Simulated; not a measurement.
# F2TlSe6, a composed functional: a self-consistent calculation at fixed positions

Program: an electronic-structure code (development build), plane waves with its own PAW datasets. The cell is a known structure type with other elements put in, then strained and with its atoms displaced. It was generated, and needn't be a real material.

## Input

Lengths are in Å, energies in eV and positions fractional. Keys for the starting density, mixing and convergence are left out.

```yaml
crystal:
  lattice:
    - [-0.175076, 5.50927, 0.138357]
    - [4.025806, -0.127347, -0.055293]
    - [2.07354, 2.42127, -10.528375]
  atoms:
    - { symbol: F, position: [0.302852, 0.802507, 0.372936] }
    - { symbol: F, position: [0.656737, 0.149847, 0.639915] }
    - { symbol: Tl, position: [0.01797, 0.037811, 0.003862] }
    - { symbol: Se, position: [0.253854, 0.263385, 0.535046] }
    - { symbol: Se, position: [0.782389, 0.700284, 0.447083] }
    - { symbol: Se, position: [0.626764, 0.348465, 0.219239] }
    - { symbol: Se, position: [0.13533, 0.365227, 0.213218] }
    - { symbol: Se, position: [0.335752, 0.572742, 0.806323] }
    - { symbol: Se, position: [0.862759, 0.602672, 0.795001] }
kpoints:
  mp_grid: { grid: [4, 5, 2], shift: [0.5, 0.0, 0.5] }
magnetization:
  spin_polarized: false
scf:
  occupations: { method: fermi_dirac }
  lower_state_search: "off"
hamiltonian:
  pseudopotentials: { kind: paw }
  xc:
    exchange: { pbe: { weight: 1.0, kappa: 0.595, mu: 0.2302 } }
    correlation: pbesol
basis:
  ecutwfc: 420
```

## Result

- Free energy: -45937.9462 eV per cell, -5104.2162 eV per atom (its zero depends on the PAW datasets)
- Energy extrapolated to zero smearing: -45937.7690 eV per cell
- Valence electrons: 123
- k-points at the start of the run: 20
- Spin: not polarised

Electrons near each atom are the smooth valence density's integral over a sphere (radii in Å: F 0.96, Tl 1.40, Se 1.40). The spheres may overlap, only waves up to 11 Å⁻¹ are summed, and the values aren't ionic charges.

| Atom | Electrons |
|---|---|
| F 1 | 6.54 |
| F 2 | 6.53 |
| Tl 3 | 11.15 |
| Se 4 | 14.31 |
| Se 5 | 14.33 |
| Se 6 | 14.57 |
| Se 7 | 14.61 |
| Se 8 | 14.63 |
| Se 9 | 14.59 |

Long-wave Fourier components of the smooth valence density, as its integral over the cell times exp(-iG·r), in electrons:

| h k l | d, Å | Re | Im |
|---|---|---|---|
| 0 0 1 | 10.557 | -10.5 | -2.43 |
| 1 0 0 | 5.384 | 8.32 | -4.00 |
| 0 0 2 | 5.279 | -15.2 | 7.22 |
| 1 0 1 | 5.256 | 11.3 | -1.23 |
| 1 0 -1 | 4.439 | 11.9 | -1.33 |
| 1 0 2 | 4.232 | 9.07 | -0.80 |
| 0 1 1 | 3.966 | -17.4 | -4.87 |
| 0 1 0 | 3.930 | -27.3 | -8.24 |
| 0 1 2 | 3.529 | -4.37 | -5.61 |
| 0 0 3 | 3.519 | -31.3 | 1.01 |
| 0 1 -1 | 3.452 | 14.7 | 0.65 |
| 1 0 -2 | 3.431 | 9.47 | -5.16 |
| 1 -1 0 | 3.345 | 17.0 | -3.60 |
| 1 0 3 | 3.272 | 12.2 | -0.42 |

This state isn't known to be the ground state.
